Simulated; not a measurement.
# Te6B2, a composed functional: a self-consistent calculation at fixed positions

Program: an electronic-structure code (development build), plane waves with its own PAW datasets. The cell is a known structure type with other elements put in, at an estimated volume, with no exact symmetry. It was generated, and needn't be a real material.

## Input

Lengths are in Å, energies in eV and positions fractional. Keys for the starting density, mixing and convergence are left out.

```yaml
crystal:
  lattice:
    - [6.78511354, 0.04921597, 0.06416019]
    - [-3.34993526, 5.60003639, 0.01448388]
    - [0.06874764, 0.05761227, 7.20811828]
  atoms:
    - { symbol: Te, position: [0.331451, 0.009017, 0.26426] }
    - { symbol: Te, position: [0.311669, 0.317882, 0.739632] }
    - { symbol: Te, position: [0.965369, 0.306935, 0.295747] }
    - { symbol: Te, position: [0.680715, 0.997067, 0.754313] }
    - { symbol: Te, position: [0.665576, 0.652873, 0.243217] }
    - { symbol: Te, position: [0.987623, 0.672599, 0.762276] }
    - { symbol: B, position: [0.336305, 0.654648, 0.247741] }
    - { symbol: B, position: [0.632923, 0.332642, 0.757797] }
kpoints:
  mp_grid: { grid: [3, 3, 3], shift: [0.0, 0.0, 0.0] }
magnetization:
  spin_polarized: false
scf:
  occupations: { method: tetrahedron }
  lower_state_search: "off"
hamiltonian:
  pseudopotentials: { kind: paw }
  xc: { exchange: r2scan, correlation: pbesol }
basis:
  ecutwfc: 500
```

## Result

- Free energy: -42334.4424 eV per cell, -5291.8053 eV per atom (its zero depends on the PAW datasets)
- Valence electrons: 102
- k-points at the start of the run: 14
- Spin: not polarised

Electrons near each atom are the smooth valence density's integral over a sphere (radii in Å: Te 1.40, B 1.15). The spheres may overlap, only waves up to 11 Å⁻¹ are summed, and the values aren't ionic charges.

| Atom | Electrons |
|---|---|
| Te 1 | 13.92 |
| Te 2 | 14.02 |
| Te 3 | 13.88 |
| Te 4 | 13.90 |
| Te 5 | 13.95 |
| Te 6 | 13.93 |
| B 7 | 2.43 |
| B 8 | 2.55 |

Long-wave Fourier components of the smooth valence density, as its integral over the cell times exp(-iG·r), in electrons:

| h k l | d, Å | Re | Im |
|---|---|---|---|
| 0 0 1 | 7.206 | -4.00 | 0.59 |
| 1 0 0 | 5.847 | -0.40 | 3.31 |
| 1 -1 0 | 5.772 | 1.14 | -1.51 |
| 0 1 0 | 5.624 | 0.15 | -2.51 |
| 1 0 1 | 4.596 | -3.63 | 4.62 |
| 1 -1 1 | 4.522 | 2.78 | -0.46 |
| 1 -1 -1 | 4.488 | 0.32 | -4.76 |
| 1 0 -1 | 4.487 | -0.56 | -0.94 |
| 0 1 1 | 4.468 | 1.84 | 5.70 |
| 0 1 -1 | 4.399 | -1.84 | 4.63 |
| 0 0 2 | 3.603 | -65.1 | 7.73 |
| 2 -1 0 | 3.392 | -28.4 | -1.76 |
| 1 1 0 | 3.302 | -24.9 | -2.35 |
| 1 -2 0 | 3.261 | -28.0 | 1.09 |

This state isn't known to be the ground state.
